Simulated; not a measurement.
# RbHgN3O6, a composed functional: a self-consistent calculation at fixed positions

Program: an electronic-structure code (development build), plane waves with its own PAW datasets. The cell matches entry 1010349 of the Crystallography Open Database, at 0.977 times its volume per atom.

## Input

Lengths are in Å, energies in eV and positions fractional. Keys for the starting density, mixing and convergence are left out.

```yaml
crystal:
  lattice:
    - [5.408682, 0.0, 0.0]
    - [0.0, 5.408682, 0.0]
    - [0.0, 0.0, 5.408682]
  atoms:
    - { symbol: Rb, position: [0.0, 0.0, 0.0] }
    - { symbol: Hg, position: [0.5, 0.5, 0.5] }
    - { symbol: "N", position: [0.0, 0.5, 0.5] }
    - { symbol: "N", position: [0.5, 0.0, 0.5] }
    - { symbol: "N", position: [0.5, 0.5, 0.0] }
    - { symbol: O, position: [0.0, 0.24, 0.5] }
    - { symbol: O, position: [0.0, 0.76, 0.5] }
    - { symbol: O, position: [0.5, 0.0, 0.24] }
    - { symbol: O, position: [0.5, 0.0, 0.76] }
    - { symbol: O, position: [0.24, 0.5, 0.0] }
    - { symbol: O, position: [0.76, 0.5, 0.0] }
kpoints:
  mp_grid: { grid: [4, 4, 4], shift: [0.5, 0.5, 0.5] }
magnetization:
  spin_polarized: false
scf:
  occupations: { method: gaussian, width: 0.0688 }
  lower_state_search: "off"
hamiltonian:
  pseudopotentials: { kind: paw }
  xc: { exchange: { pbe: 0.86, b88: 0.14 }, correlation: lyp }
basis:
  ecutwfc: 420
```

## Result

- Free energy: -21613.8674 eV per cell, -1964.8970 eV per atom (its zero depends on the PAW datasets)
- Energy extrapolated to zero smearing: -21613.8367 eV per cell
- Valence electrons: 80
- k-points at the start of the run: 4
- Spin: not polarised

Electrons near each atom are the smooth valence density's integral over a sphere (radii in Å: Rb 1.40, Hg 1.40, N 1.02, O 0.95). The spheres may overlap, only waves up to 11 Å⁻¹ are summed, and the values aren't ionic charges.

| Atom | Electrons |
|---|---|
| Rb 1 | 7.46 |
| Hg 2 | 18.48 |
| N 3 | 5.04 |
| N 4 | 5.04 |
| N 5 | 5.04 |
| O 6 | 5.54 |
| O 7 | 5.54 |
| O 8 | 5.54 |
| O 9 | 5.54 |
| O 10 | 5.54 |
| O 11 | 5.54 |

Long-wave Fourier components of the smooth valence density, as its integral over the cell times exp(-iG·r), in electrons:

| h k l | d, Å | Re | Im |
|---|---|---|---|
| 0 0 1 | 5.409 | -13.8 | 0.00 |
| 0 1 0 | 5.409 | -13.8 | 0.00 |
| 1 0 0 | 5.409 | -13.8 | 0.00 |
| 0 1 1 | 3.825 | 6.72 | 0.00 |
| 0 1 -1 | 3.825 | 6.72 | 0.00 |
| 1 0 1 | 3.825 | 6.72 | 0.00 |
| 1 0 -1 | 3.825 | 6.72 | 0.00 |
| 1 1 0 | 3.825 | 6.72 | 0.00 |
| 1 -1 0 | 3.825 | 6.72 | 0.00 |
| 1 1 1 | 3.123 | -0.70 | 0.00 |
| 1 1 -1 | 3.123 | -0.70 | 0.00 |
| 1 -1 1 | 3.123 | -0.70 | 0.00 |
| 1 -1 -1 | 3.123 | -0.70 | 0.00 |
| 0 0 2 | 2.704 | 31.2 | 0.00 |

This state isn't known to be the ground state.
